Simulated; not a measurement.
# HoSn, PBE0: a self-consistent calculation at fixed positions

Program: an electronic-structure code (development build), plane waves with its own PAW datasets. The cell is a known structure type with other elements put in, at an estimated volume. It was generated, and needn't be a real material.

## Input

Lengths are in Å, energies in eV and positions fractional. Keys for the starting density, mixing and convergence are left out.

```yaml
crystal:
  lattice:
    - [0.0, 2.987514, 2.987514]
    - [2.987514, 0.0, 2.987514]
    - [2.987514, 2.987514, 0.0]
  atoms:
    - { symbol: Ho, position: [0.5, 0.5, 0.5] }
    - { symbol: Sn, position: [0.0, 0.0, 0.0] }
kpoints:
  mp_grid: { grid: [3, 3, 3], shift: [0, 0, 0] }
magnetization:
  spin_polarized: false
scf:
  occupations: { method: fermi_dirac }
hamiltonian:
  pseudopotentials: { kind: paw }
  xc: pbe0
basis:
  ecutwfc: 420
```

## Result

The hybrid ran on the mesh above. Its free energy and density were then corrected to a 5×5×5 mesh, by adding the change that a PBE run showed between the two meshes.

- Free energy: -17341.1462 eV per cell, -8670.5731 eV per atom (its zero depends on the PAW datasets)
- Valence electrons: 35
- Spin: not polarised

Electrons near each atom are the smooth valence density's integral over a sphere (radii in Å: Ho 1.40, Sn 1.40). The spheres may overlap, only waves up to 11 Å⁻¹ are summed, and the values aren't ionic charges.

| Atom | Electrons |
|---|---|
| Ho 1 | 18.87 |
| Sn 2 | 12.51 |

Long-wave Fourier components of the smooth valence density, as its integral over the cell times exp(-iG·r), in electrons:

| h k l | d, Å | Re | Im |
|---|---|---|---|
| 0 1 0 | 3.450 | -5.47 | 0.00 |
| 1 0 0 | 3.450 | -5.47 | 0.00 |
| 0 0 1 | 3.450 | -5.47 | 0.00 |
| 1 1 1 | 3.450 | -5.47 | 0.00 |
| 0 1 1 | 2.987 | 21.5 | 0.00 |
| 1 0 1 | 2.987 | 21.5 | 0.00 |
| 1 1 0 | 2.987 | 21.5 | 0.00 |
| 0 1 -1 | 2.112 | 15.5 | 0.00 |
| 1 0 -1 | 2.112 | 15.5 | 0.00 |
| 1 1 2 | 2.112 | 15.5 | 0.00 |
| 1 2 1 | 2.112 | 15.5 | 0.00 |
| 1 -1 0 | 2.112 | 15.5 | 0.00 |
| 2 1 1 | 2.112 | 15.5 | 0.00 |
| 0 2 1 | 1.802 | -3.64 | 0.00 |

A later search on this cell and these settings reached a lower state, so the state above isn't the ground state.
